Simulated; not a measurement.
# MnAgK2F6, LDA +U: a self-consistent calculation at fixed positions

Program: an electronic-structure code (development build), plane waves with its own PAW datasets. The cell is a known structure type with other elements put in, at an estimated volume. It was generated, and needn't be a real material.

## Input

Lengths are in Å, energies in eV and positions fractional. Keys for the starting density, mixing and convergence are left out.

```yaml
crystal:
  lattice:
    - [0.0, 4.23212332, 4.23212332]
    - [4.23212332, 0.0, 4.23212332]
    - [4.23212332, 4.23212332, 0.0]
  atoms:
    - { symbol: Mn, position: [0.0, 0.0, 0.0], spin: 4.0 }
    - { symbol: Ag, position: [0.5, 0.5, 0.5] }
    - { symbol: K, position: [0.25, 0.25, 0.25] }
    - { symbol: K, position: [0.75, 0.75, 0.75] }
    - { symbol: F, position: [0.775275533, 0.224724467, 0.224724467] }
    - { symbol: F, position: [0.224724467, 0.775275533, 0.775275533] }
    - { symbol: F, position: [0.224724467, 0.775275533, 0.224724467] }
    - { symbol: F, position: [0.775275533, 0.224724467, 0.775275533] }
    - { symbol: F, position: [0.224724467, 0.224724467, 0.775275533] }
    - { symbol: F, position: [0.775275533, 0.775275533, 0.224724467] }
kpoints:
  mp_grid: { grid: [4, 4, 4], shift: [0.0, 0.0, 0.0] }
magnetization:
  spin_polarized: true
scf:
  occupations: { method: fermi_dirac }
hamiltonian:
  pseudopotentials: { kind: paw }
  xc: lda
  hubbard:
    projectors: all-electron-ortho-atomic
    sites: [{ species: Mn, l: d, u_eff: 3.03 }]
basis:
  ecutwfc: 420
```

## Result

- Free energy: -19059.0343 eV per cell, -1905.9034 eV per atom (its zero depends on the PAW datasets)
- Energy extrapolated to zero smearing: -19059.0078 eV per cell
- Valence electrons: 94
- k-points at the start of the run: 8
- Spin: collinear
- Total spin moment of the cell: about 4.0 μB

Electrons near each atom are the smooth valence density's integral over a sphere (radii in Å: Mn 1.40, Ag 1.40, K 1.40, F 0.96). The spheres may overlap, only waves up to 11 Å⁻¹ are summed, and the values aren't ionic charges. The spin moments are the program's own, from other spheres that don't overlap.

| Atom | Electrons | Spin moment, μB |
|---|---|---|
| Mn 1 | 15.49 | 3.41 |
| Ag 2 | 17.89 | -0.10 |
| K 3 | 7.79 | 0.00 |
| K 4 | 7.79 | 0.00 |
| F 5 | 6.69 | 0.01 |
| F 6 | 6.69 | 0.01 |
| F 7 | 6.69 | 0.01 |
| F 8 | 6.69 | 0.01 |
| F 9 | 6.69 | 0.01 |
| F 10 | 6.69 | 0.01 |

Eigenvalues of the Hubbard occupation matrices (spin up; spin down):

- Mn 1 3d: 0.74 0.74 1.00 1.00 1.00; 0.07 0.07 0.07 0.17 0.17

Long-wave Fourier components of the smooth valence density, as its integral over the cell times exp(-iG·r), in electrons:

| h k l | d, Å | Re | Im |
|---|---|---|---|
| 0 0 1 | 4.887 | 2.66 | 0.00 |
| 0 1 0 | 4.887 | 2.66 | 0.00 |
| 1 0 0 | 4.887 | 2.66 | 0.00 |
| 1 1 1 | 4.887 | 2.66 | 0.00 |
| 0 1 1 | 4.232 | 27.5 | 0.00 |
| 1 0 1 | 4.232 | 27.5 | 0.00 |
| 1 1 0 | 4.232 | 27.5 | 0.00 |
| 0 1 -1 | 2.993 | 23.0 | 0.00 |
| 1 0 -1 | 2.993 | 23.0 | 0.00 |
| 1 1 2 | 2.993 | 23.0 | 0.00 |
| 1 2 1 | 2.993 | 23.0 | 0.00 |
| 1 -1 0 | 2.993 | 23.0 | 0.00 |
| 2 1 1 | 2.993 | 23.0 | 0.00 |
| 0 1 2 | 2.552 | -3.34 | 0.00 |

This state isn't known to be the ground state.
